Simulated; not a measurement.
# O8Cd2Mo2, r2SCAN: a self-consistent calculation at fixed positions

Program: an electronic-structure code (development build), plane waves with its own PAW datasets. The cell is strained, with displaced atoms. It was generated, and needn't be a real material.

## Input

Lengths are in Å, energies in eV and positions fractional. Keys for the starting density, mixing and convergence are left out.

```yaml
crystal:
  lattice:
    - [-0.09213, 4.910876, -0.014685]
    - [5.104003, -0.09213, -0.005033]
    - [2.511383, 2.425266, -5.538899]
  atoms:
    - { symbol: O, position: [0.250971, 0.353464, 0.817014] }
    - { symbol: O, position: [0.084902, 0.196377, 0.328076] }
    - { symbol: O, position: [0.980722, 0.829175, 0.802372] }
    - { symbol: O, position: [0.593351, 0.488252, 0.308309] }
    - { symbol: O, position: [0.528528, 0.905707, 0.698142] }
    - { symbol: O, position: [0.66613, 0.037935, 0.190794] }
    - { symbol: O, position: [0.80783, 0.425133, 0.675557] }
    - { symbol: O, position: [0.178377, 0.761223, 0.17241] }
    - { symbol: Cd, position: [0.48131, 0.50196, 0.014537] }
    - { symbol: Cd, position: [0.235888, 0.732309, 0.513942] }
    - { symbol: Mo, position: [0.003389, 0.994921, 0.999263] }
    - { symbol: Mo, position: [0.75916, 0.261112, 0.491727] }
kpoints:
  mp_grid: { grid: [4, 4, 3], shift: [0.5, 0.0, 0.0] }
magnetization:
  spin_polarized: false
scf:
  occupations: { method: fermi_dirac, width: 0.0153 }
  lower_state_search: "off"
hamiltonian:
  pseudopotentials: { kind: paw }
  xc: r2scan
basis:
  ecutwfc: 500
```

## Result

- Free energy: -31021.2073 eV per cell, -2585.1006 eV per atom (its zero depends on the PAW datasets)
- Energy extrapolated to zero smearing: -31021.2073 eV per cell
- Valence electrons: 116
- k-points at the start of the run: 24
- Spin: not polarised

Electrons near each atom are the smooth valence density's integral over a sphere (radii in Å: O 0.95, Cd 1.40, Mo 1.40). The spheres may overlap, only waves up to 11 Å⁻¹ are summed, and the values aren't ionic charges.

| Atom | Electrons |
|---|---|
| O 1 | 5.76 |
| O 2 | 5.89 |
| O 3 | 5.78 |
| O 4 | 5.81 |
| O 5 | 5.76 |
| O 6 | 5.79 |
| O 7 | 5.80 |
| O 8 | 5.80 |
| Cd 9 | 18.75 |
| Cd 10 | 18.77 |
| Mo 11 | 14.05 |
| Mo 12 | 14.47 |

Long-wave Fourier components of the smooth valence density, as the integral over the cell of the density times exp(-iG·r), in electrons:

| h k l | d, Å | Re | Im |
|---|---|---|---|
| 0 0 1 | 5.529 | -0.20 | -0.16 |
| 0 1 1 | 4.636 | -4.71 | -1.97 |
| 0 1 0 | 4.628 | -7.79 | 6.33 |
| 1 0 1 | 4.496 | -4.89 | 2.97 |
| 1 0 0 | 4.476 | -2.42 | -6.99 |
| 1 -1 0 | 3.604 | -0.56 | 2.00 |
| 1 1 1 | 3.474 | -0.49 | -0.99 |
| 1 -1 1 | 3.023 | 42.7 | -1.14 |
| 1 -1 -1 | 3.015 | 38.9 | 3.40 |
| 0 1 2 | 2.991 | 0.88 | 3.44 |
| 0 1 -1 | 2.985 | 2.54 | -0.93 |
| 1 0 2 | 2.956 | -0.77 | -2.16 |
| 1 1 2 | 2.949 | 41.6 | -2.01 |
| 1 0 -1 | 2.939 | -6.51 | -3.13 |

This state isn't known to be the ground state.
